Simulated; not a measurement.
# Cu12As4, PBE: a self-consistent calculation at fixed positions

Program: an electronic-structure code (development build), plane waves with its own PAW datasets. The cell is a slab in vacuum. It was generated, and needn't be a real material.

## Input

Lengths are in Å, energies in eV and positions fractional. Keys for the starting density, mixing and convergence are left out.

```yaml
crystal:
  lattice:
    - [5.84514, 0.0, 0.0]
    - [-0.034238, 4.123194, 0.0]
    - [0.0, 0.0, 22.59141822]
  atoms:
    - { symbol: Cu, position: [0.481951, 0.22157, 0.35702679] }
    - { symbol: Cu, position: [0.965071, 0.755817, 0.46160032] }
    - { symbol: Cu, position: [0.522702, 0.345489, 0.54215006] }
    - { symbol: Cu, position: [0.009119, 0.719036, 0.62204926] }
    - { symbol: Cu, position: [0.002056, 0.210209, 0.36429916] }
    - { symbol: Cu, position: [0.498148, 0.726394, 0.4627681] }
    - { symbol: Cu, position: [0.98525, 0.221497, 0.54284415] }
    - { symbol: Cu, position: [0.499308, 0.739406, 0.63797685] }
    - { symbol: Cu, position: [0.225509, 0.681138, 0.36389302] }
    - { symbol: Cu, position: [0.767407, 0.243055, 0.45029496] }
    - { symbol: Cu, position: [0.226524, 0.76822, 0.54585246] }
    - { symbol: Cu, position: [0.772639, 0.275475, 0.64297321] }
    - { symbol: As, position: [0.740409, 0.748986, 0.36867076] }
    - { symbol: As, position: [0.281454, 0.22275, 0.44185748] }
    - { symbol: As, position: [0.764594, 0.770437, 0.54366799] }
    - { symbol: As, position: [0.233299, 0.258044, 0.62559791] }
kpoints:
  mp_grid: { grid: [3, 5, 1], shift: [0.5, 0.0, 0.0] }
magnetization:
  spin_polarized: false
scf:
  occupations: { method: fermi_dirac }
hamiltonian:
  pseudopotentials: { kind: paw }
  xc: pbe
basis:
  ecutwfc: 420
```

## Result

- Free energy: -98920.3264 eV per cell, -6182.5204 eV per atom (its zero depends on the PAW datasets)
- Energy extrapolated to zero smearing: -98920.2496 eV per cell
- Valence electrons: 288
- k-points at the start of the run: 8
- Spin: not polarised

Electrons near each atom are the smooth valence density's integral over a sphere (radii in Å: Cu 1.40, As 1.40). The spheres may overlap, only waves up to 11 Å⁻¹ are summed, and the values aren't ionic charges.

| Atom | Electrons |
|---|---|
| Cu 1 | 18.70 |
| Cu 2 | 19.04 |
| Cu 3 | 18.90 |
| Cu 4 | 19.06 |
| Cu 5 | 18.71 |
| Cu 6 | 18.98 |
| Cu 7 | 19.06 |
| Cu 8 | 18.45 |
| Cu 9 | 18.56 |
| Cu 10 | 18.85 |
| Cu 11 | 19.00 |
| Cu 12 | 18.45 |
| As 13 | 14.17 |
| As 14 | 14.30 |
| As 15 | 14.73 |
| As 16 | 14.26 |

Long-wave Fourier components of the smooth valence density, as its integral over the cell times exp(-iG·r), in electrons:

| h k l | d, Å | Re | Im |
|---|---|---|---|
| 0 0 1 | 22.591 | -232 | -1.98 |
| 0 0 2 | 11.296 | 102 | 0.80 |
| 0 0 3 | 7.530 | 20.5 | 3.43 |
| 1 0 0 | 5.845 | 8.67 | 4.80 |
| 1 0 1 | 5.659 | -15.0 | -2.82 |
| 1 0 -1 | 5.659 | -1.63 | -7.07 |
| 0 0 4 | 5.648 | -67.8 | -7.23 |
| 1 0 2 | 5.191 | 11.5 | 1.43 |
| 1 0 -2 | 5.191 | 1.23 | 10.2 |
| 1 0 3 | 4.617 | 4.25 | -1.47 |
| 1 0 -3 | 4.617 | -6.86 | -14.3 |
| 0 0 5 | 4.518 | 34.1 | 6.90 |
| 0 1 0 | 4.123 | -9.50 | 2.08 |
| 1 0 4 | 4.061 | -23.7 | 3.04 |

This state isn't known to be the ground state.
